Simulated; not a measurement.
# O12B4Sc4, r2SCAN: a self-consistent calculation at fixed positions

Program: an electronic-structure code (development build), plane waves with its own PAW datasets. The cell is strained, with displaced atoms. It was generated, and needn't be a real material.

## Input

Lengths are in Å, energies in eV and positions fractional. Keys for the starting density, mixing and convergence are left out.

```yaml
crystal:
  lattice:
    - [4.93188, 2.835416, -5.015357]
    - [-2.452047, 4.330954, 0.054904]
    - [2.34691, 1.450879, 4.92214]
  atoms:
    - { symbol: O, position: [0.101736, 0.639919, 0.860649] }
    - { symbol: O, position: [0.612288, 0.129965, 0.356213] }
    - { symbol: O, position: [0.256073, 0.21903, 0.013613] }
    - { symbol: O, position: [0.749941, 0.720787, 0.495616] }
    - { symbol: O, position: [0.390862, 0.641817, 0.142994] }
    - { symbol: O, position: [0.898535, 0.149136, 0.654574] }
    - { symbol: O, position: [0.399052, 0.859221, 0.622264] }
    - { symbol: O, position: [0.893705, 0.348676, 0.157756] }
    - { symbol: O, position: [0.262483, 0.285912, 0.492854] }
    - { symbol: O, position: [0.752693, 0.807026, 0.010029] }
    - { symbol: O, position: [0.092766, 0.849276, 0.351867] }
    - { symbol: O, position: [0.602324, 0.339588, 0.837452] }
    - { symbol: B, position: [0.245925, 0.501837, 0.011026] }
    - { symbol: B, position: [0.751026, 0.980508, 0.484951] }
    - { symbol: B, position: [0.249983, 0.007445, 0.499969] }
    - { symbol: B, position: [0.735767, 0.507699, 0.003445] }
    - { symbol: Sc, position: [0.996356, 0.004245, 0.014193] }
    - { symbol: Sc, position: [0.516024, 0.489786, 0.507239] }
    - { symbol: Sc, position: [0.00378, 0.477042, 0.488799] }
    - { symbol: Sc, position: [0.510607, 0.01764, 0.001058] }
kpoints:
  mp_grid: { grid: [3, 4, 3], shift: [0.5, 0.5, 0.0] }
magnetization:
  spin_polarized: false
scf:
  occupations: { method: fermi_dirac }
  lower_state_search: "off"
hamiltonian:
  pseudopotentials: { kind: paw }
  xc: r2scan
basis:
  ecutwfc: 500
```

## Result

- Free energy: -16042.8523 eV per cell, -802.1426 eV per atom (its zero depends on the PAW datasets)
- Energy extrapolated to zero smearing: -16042.8523 eV per cell
- Valence electrons: 128
- k-points at the start of the run: 18
- Spin: not polarised

Electrons near each atom are the smooth valence density's integral over a sphere (radii in Å: O 0.95, B 1.15, Sc 1.40). The spheres may overlap, only waves up to 11 Å⁻¹ are summed, and the values aren't ionic charges.

| Atom | Electrons |
|---|---|
| O 1 | 5.88 |
| O 2 | 5.96 |
| O 3 | 5.88 |
| O 4 | 6.00 |
| O 5 | 5.90 |
| O 6 | 5.81 |
| O 7 | 5.88 |
| O 8 | 5.85 |
| O 9 | 5.91 |
| O 10 | 5.85 |
| O 11 | 5.84 |
| O 12 | 5.89 |
| B 13 | 5.02 |
| B 14 | 5.15 |
| B 15 | 4.61 |
| B 16 | 3.84 |
| Sc 17 | 9.82 |
| Sc 18 | 9.81 |
| Sc 19 | 9.77 |
| Sc 20 | 9.76 |

Long-wave Fourier components of the smooth valence density, as the integral over the cell of the density times exp(-iG·r), in electrons:

| h k l | d, Å | Re | Im |
|---|---|---|---|
| 1 0 0 | 7.414 | -0.10 | 1.99 |
| 0 0 1 | 5.514 | -1.00 | -3.03 |
| 0 1 0 | 4.975 | 1.50 | -3.12 |
| 1 0 -1 | 4.951 | 1.35 | 1.41 |
| 1 1 0 | 4.138 | -0.88 | 3.04 |
| 1 -1 0 | 4.124 | 0.11 | 1.51 |
| 1 0 1 | 4.037 | 0.55 | -2.44 |
| 0 1 1 | 3.748 | 13.7 | -0.89 |
| 2 0 0 | 3.707 | 13.5 | -1.09 |
| 0 1 -1 | 3.643 | 11.4 | 0.85 |
| 1 -1 -1 | 3.551 | -1.11 | 1.44 |
| 1 1 -1 | 3.470 | 0.74 | 2.59 |
| 2 0 -1 | 3.428 | -1.48 | -0.70 |
| 1 1 1 | 3.171 | 0.62 | 4.81 |

This state isn't known to be the ground state.
